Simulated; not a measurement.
# HoBaFe2O5, a composed functional: a self-consistent calculation at fixed positions

Program: an electronic-structure code (development build), plane waves with its own PAW datasets. The cell is a slab in vacuum. It was generated, and needn't be a real material.

## Input

Lengths are in Å, energies in eV and positions fractional. Keys for the starting density, mixing and convergence are left out.

```yaml
crystal:
  lattice:
    - [7.583677, 0.0, 0.0]
    - [0.030508, -3.915832, 0.0]
    - [0.0, 0.0, 15.653362]
  atoms:
    - { symbol: Ho, position: [0.494204, 0.993521, 0.055372] }
    - { symbol: Ba, position: [0.98472, 0.021201, 0.060482] }
    - { symbol: Fe, position: [0.2599, 0.497392, 0.197927] }
    - { symbol: Fe, position: [0.723062, 0.486446, 0.190119] }
    - { symbol: O, position: [0.999761, 0.49155, 0.189479] }
    - { symbol: O, position: [0.297962, 0.978152, 0.189596] }
    - { symbol: O, position: [0.679082, 0.007176, 0.190093] }
    - { symbol: O, position: [0.321675, 0.517241, 0.066098] }
    - { symbol: O, position: [0.693241, 0.496488, 0.062901] }
kpoints:
  mp_grid: { grid: [3, 5, 1], shift: [0.0, 0.0, 0.0] }
magnetization:
  spin_polarized: false
scf:
  occupations: { method: fermi_dirac }
  lower_state_search: "off"
hamiltonian:
  pseudopotentials: { kind: paw }
  xc: { exchange: rpbe, correlation: none }
basis:
  ecutwfc: 420
```

## Result

- Free energy: -28813.6403 eV per cell, -3201.5156 eV per atom (its zero depends on the PAW datasets)
- Energy extrapolated to zero smearing: -28813.1719 eV per cell
- Valence electrons: 93
- k-points at the start of the run: 8
- Spin: not polarised

Electrons near each atom are the smooth valence density's integral over a sphere (radii in Å: Ho 1.40, Ba 1.40, Fe 1.40, O 0.95). The spheres may overlap, only waves up to 11 Å⁻¹ are summed, and the values aren't ionic charges.

| Atom | Electrons |
|---|---|
| Ho 1 | 18.86 |
| Ba 2 | 7.33 |
| Fe 3 | 15.60 |
| Fe 4 | 15.61 |
| O 5 | 5.53 |
| O 6 | 5.55 |
| O 7 | 5.56 |
| O 8 | 5.58 |
| O 9 | 5.59 |

Long-wave Fourier components of the smooth valence density, as its integral over the cell times exp(-iG·r), in electrons:

| h k l | d, Å | Re | Im |
|---|---|---|---|
| 0 0 1 | 15.653 | 56.4 | -61.5 |
| 0 0 2 | 7.827 | -6.87 | -58.0 |
| 1 0 0 | 7.583 | -17.5 | -0.19 |
| 1 0 1 | 6.825 | -16.0 | 7.75 |
| 1 0 -1 | 6.825 | -14.7 | -6.22 |
| 1 0 2 | 5.446 | -9.76 | 12.4 |
| 1 0 -2 | 5.446 | -11.3 | -9.51 |
| 0 0 3 | 5.218 | -23.8 | -11.1 |
| 1 0 3 | 4.299 | -4.19 | 11.9 |
| 1 0 -3 | 4.299 | -7.95 | -12.5 |
| 0 1 0 | 3.916 | -10.0 | -0.67 |
| 0 0 4 | 3.913 | 7.64 | 9.28 |
| 0 1 1 | 3.799 | 1.75 | 15.7 |
| 0 1 -1 | 3.799 | 3.45 | -15.7 |

This state isn't known to be the ground state.
